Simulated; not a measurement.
# TiRb2Cl6, PBE +U: a self-consistent calculation at fixed positions

Program: an electronic-structure code (development build), plane waves with its own PAW datasets. The cell is a known structure type with other elements put in, at an estimated volume. It was generated, and needn't be a real material.

## Input

Lengths are in Å, energies in eV and positions fractional. Keys for the starting density, mixing and convergence are left out.

```yaml
crystal:
  lattice:
    - [0.0, 4.94602641, 4.94602641]
    - [4.94602641, 0.0, 4.94602641]
    - [4.94602641, 4.94602641, 0.0]
  symmetry: { detect: false, time_reversal: true }
  atoms:
    - { symbol: Ti, position: [0.5, 0.5, 0.5], spin: 1.0 }
    - { symbol: Rb, position: [0.75, 0.75, 0.75] }
    - { symbol: Rb, position: [0.25, 0.25, 0.25] }
    - { symbol: Cl, position: [0.25833, 0.74167, 0.74167] }
    - { symbol: Cl, position: [0.74167, 0.25833, 0.74167] }
    - { symbol: Cl, position: [0.74167, 0.25833, 0.25833] }
    - { symbol: Cl, position: [0.25833, 0.74167, 0.25833] }
    - { symbol: Cl, position: [0.74167, 0.74167, 0.25833] }
    - { symbol: Cl, position: [0.25833, 0.25833, 0.74167] }
kpoints:
  mp_grid: { grid: [3, 3, 3], shift: [0.0, 0.0, 0.0] }
magnetization:
  spin_polarized: true
scf:
  occupations: { method: fermi_dirac, width: 0.1017 }
  lower_state_search: standard
hamiltonian:
  pseudopotentials: { kind: paw }
  xc: pbe
  hubbard:
    projectors: all-electron-ortho-atomic
    sites: [{ species: Ti, l: d, u: 5.72, j: 0.86 }]
total_charge: -1
basis:
  ecutwfc: 420
```

## Result

- Free energy: -15519.5919 eV per cell, -1724.3991 eV per atom (its zero depends on the PAW datasets)
- Energy extrapolated to zero smearing: -15519.5919 eV per cell
- Valence electrons: 73
- k-points at the start of the run: 14
- Spin: collinear
- Total spin moment of the cell: about 1.0 μB

Electrons near each atom are the smooth valence density's integral over a sphere (radii in Å: Ti 1.40, Rb 1.40, Cl 1.28). The spheres may overlap, only waves up to 11 Å⁻¹ are summed, and the values aren't ionic charges. The spin moments are the program's own, from other spheres that don't overlap.

| Atom | Electrons | Spin moment, μB |
|---|---|---|
| Ti 1 | 10.98 | 0.80 |
| Rb 2 | 7.46 | 0.00 |
| Rb 3 | 7.46 | 0.00 |
| Cl 4 | 6.30 | 0.00 |
| Cl 5 | 6.30 | 0.00 |
| Cl 6 | 6.30 | 0.00 |
| Cl 7 | 6.30 | 0.00 |
| Cl 8 | 6.30 | 0.00 |
| Cl 9 | 6.30 | 0.00 |

Eigenvalues of the Hubbard occupation matrices (spin up; spin down):

- Ti 1 3d: 0.09 0.09 0.25 0.28 0.99; 0.05 0.08 0.09 0.24 0.26

Long-wave Fourier components of the smooth valence density, as its integral over the cell times exp(-iG·r), in electrons:

| h k l | d, Å | Re | Im |
|---|---|---|---|
| 0 0 1 | 5.711 | -11.8 | 0.00 |
| 0 1 0 | 5.711 | -11.8 | 0.00 |
| 1 0 0 | 5.711 | -11.8 | 0.00 |
| 1 1 1 | 5.711 | -11.8 | 0.00 |
| 0 1 1 | 4.946 | 7.73 | 0.00 |
| 1 0 1 | 4.946 | 7.82 | 0.00 |
| 1 1 0 | 4.946 | 7.82 | 0.00 |
| 0 1 -1 | 3.497 | 9.28 | 0.00 |
| 1 0 -1 | 3.497 | 9.32 | 0.00 |
| 1 1 2 | 3.497 | 9.32 | 0.00 |
| 1 -1 0 | 3.497 | 9.32 | 0.00 |
| 1 2 1 | 3.497 | 9.32 | 0.00 |
| 2 1 1 | 3.497 | 9.45 | 0.00 |
| 0 1 2 | 2.983 | -6.74 | 0.00 |

This state isn't known to be the ground state.
